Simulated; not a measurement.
# AgCuLi2, r2SCAN: a self-consistent calculation at fixed positions

Program: an electronic-structure code (development build), plane waves with its own PAW datasets. The cell is a known structure type with other elements put in, then strained and with its atoms displaced. It was generated, and needn't be a real material.

## Input

Lengths are in Å, energies in eV and positions fractional. Keys for the starting density, mixing and convergence are left out.

```yaml
crystal:
  lattice:
    - [0.012363, 3.091488, 3.135789]
    - [3.100194, 0.018709, 3.129443]
    - [3.073328, 3.058276, 0.045576]
  atoms:
    - { symbol: Ag, position: [0.7598, 0.762218, 0.725061] }
    - { symbol: Cu, position: [0.009604, 0.988595, 0.998688] }
    - { symbol: Li, position: [0.513386, 0.497373, 0.491752] }
    - { symbol: Li, position: [0.251789, 0.2402, 0.255087] }
kpoints:
  mp_grid: { grid: [5, 5, 5], shift: [0.0, 0.5, 0.0] }
magnetization:
  spin_polarized: false
scf:
  occupations: { method: gaussian, width: 0.0108 }
  lower_state_search: "off"
hamiltonian:
  pseudopotentials: { kind: paw }
  xc: r2scan
basis:
  ecutwfc: 500
```

## Result

- Free energy: -14645.6544 eV per cell, -3661.4136 eV per atom (its zero depends on the PAW datasets)
- Energy extrapolated to zero smearing: -14645.6543 eV per cell
- Valence electrons: 44
- k-points at the start of the run: 63
- Spin: not polarised

Electrons near each atom are the smooth valence density's integral over a sphere (radii in Å: Ag 1.40, Cu 1.40, Li 1.40). The spheres may overlap, only waves up to 11 Å⁻¹ are summed, and the values aren't ionic charges.

| Atom | Electrons |
|---|---|
| Ag 1 | 18.13 |
| Cu 2 | 18.46 |
| Li 3 | 2.81 |
| Li 4 | 2.73 |

Long-wave Fourier components of the smooth valence density, as its integral over the cell times exp(-iG·r), in electrons:

| h k l | d, Å | Re | Im |
|---|---|---|---|
| 1 1 1 | 3.591 | 13.9 | -11.8 |
| 1 0 0 | 3.573 | 14.4 | 11.3 |
| 0 1 0 | 3.563 | 14.8 | 13.1 |
| 0 0 1 | 3.522 | 11.3 | 11.8 |
| 1 1 0 | 3.109 | 2.00 | 1.74 |
| 0 1 1 | 3.080 | 1.89 | 0.22 |
| 1 0 1 | 3.065 | 1.95 | -1.97 |
| 1 2 1 | 2.202 | 24.6 | 0.69 |
| 2 1 1 | 2.201 | 24.7 | -1.05 |
| 1 -1 0 | 2.178 | 24.4 | -1.72 |
| 1 0 -1 | 2.175 | 24.2 | -3.02 |
| 1 1 2 | 2.167 | 24.3 | 1.98 |
| 0 1 -1 | 2.165 | 24.1 | -1.28 |
| 2 2 1 | 1.885 | 10.4 | 6.61 |

This state isn't known to be the ground state.
